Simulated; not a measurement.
# Pd4As4S4, r2SCAN: a self-consistent calculation at fixed positions

Program: an electronic-structure code (development build), plane waves with its own PAW datasets. The cell is a slab in vacuum. It was generated, and needn't be a real material.

## Input

Lengths are in Å, energies in eV and positions fractional. Keys for the starting density, mixing and convergence are left out.

```yaml
crystal:
  lattice:
    - [8.522871, 0.0, 0.0]
    - [-0.4597, -5.910044, 0.0]
    - [0.0, 0.0, 20.43252092]
  atoms:
    - { symbol: Pd, position: [0.794057, 0.993079, 0.47289774] }
    - { symbol: Pd, position: [0.568571, 0.519, 0.58159711] }
    - { symbol: Pd, position: [0.054846, 0.50051, 0.58021303] }
    - { symbol: Pd, position: [0.310429, 0.990769, 0.46259104] }
    - { symbol: As, position: [0.290602, 0.5974, 0.52102448] }
    - { symbol: As, position: [0.922759, 0.895871, 0.58399651] }
    - { symbol: As, position: [0.546393, 0.100643, 0.52561136] }
    - { symbol: As, position: [0.918594, 0.354561, 0.46139787] }
    - { symbol: S, position: [0.29379, 0.389678, 0.42497669] }
    - { symbol: S, position: [0.162102, 0.08799, 0.57724147] }
    - { symbol: S, position: [0.037806, 0.870492, 0.41600349] }
    - { symbol: S, position: [0.684066, 0.602996, 0.4741108] }
kpoints:
  mp_grid: { grid: [2, 3, 1], shift: [0.0, 0.0, 0.0] }
magnetization:
  spin_polarized: false
scf:
  occupations: { method: fermi_dirac }
  lower_state_search: "off"
hamiltonian:
  pseudopotentials: { kind: paw }
  xc: r2scan
efield:
  axis: 3
  dipole_correction: true
basis:
  ecutwfc: 500
```

## Result

- Free energy: -51020.8485 eV per cell, -4251.7374 eV per atom (its zero depends on the PAW datasets)
- Energy extrapolated to zero smearing: -51020.7349 eV per cell
- Valence electrons: 156
- k-points at the start of the run: 4
- Spin: not polarised

Electrons near each atom are the smooth valence density's integral over a sphere (radii in Å: Pd 1.40, As 1.40, S 1.32). The spheres may overlap, only waves up to 11 Å⁻¹ are summed, and the values aren't ionic charges.

| Atom | Electrons |
|---|---|
| Pd 1 | 17.42 |
| Pd 2 | 17.05 |
| Pd 3 | 17.16 |
| Pd 4 | 17.20 |
| As 5 | 13.98 |
| As 6 | 13.86 |
| As 7 | 13.85 |
| As 8 | 13.75 |
| S 9 | 5.14 |
| S 10 | 5.20 |
| S 11 | 5.06 |
| S 12 | 5.18 |

Long-wave Fourier components of the smooth valence density, as the integral over the cell of the density times exp(-iG·r), in electrons:

| h k l | d, Å | Re | Im |
|---|---|---|---|
| 0 0 1 | 20.433 | -144 | 14.5 |
| 0 0 2 | 10.216 | 112 | -23.2 |
| 1 0 0 | 8.497 | 11.1 | -0.47 |
| 1 0 1 | 7.846 | -10.5 | 1.39 |
| 1 0 -1 | 7.846 | -6.22 | -0.98 |
| 0 0 3 | 6.811 | -68.7 | 22.9 |
| 1 0 2 | 6.533 | 4.12 | -0.71 |
| 1 0 -2 | 6.533 | -1.74 | 1.56 |
| 0 1 0 | 5.910 | 2.33 | 1.73 |
| 0 1 1 | 5.677 | -8.62 | -12.2 |
| 0 1 -1 | 5.677 | 0.92 | 10.7 |
| 1 0 3 | 5.314 | 5.98 | -1.94 |
| 1 0 -3 | 5.314 | 9.28 | -0.13 |
| 0 1 2 | 5.116 | 16.4 | 18.7 |

This state isn't known to be the ground state.
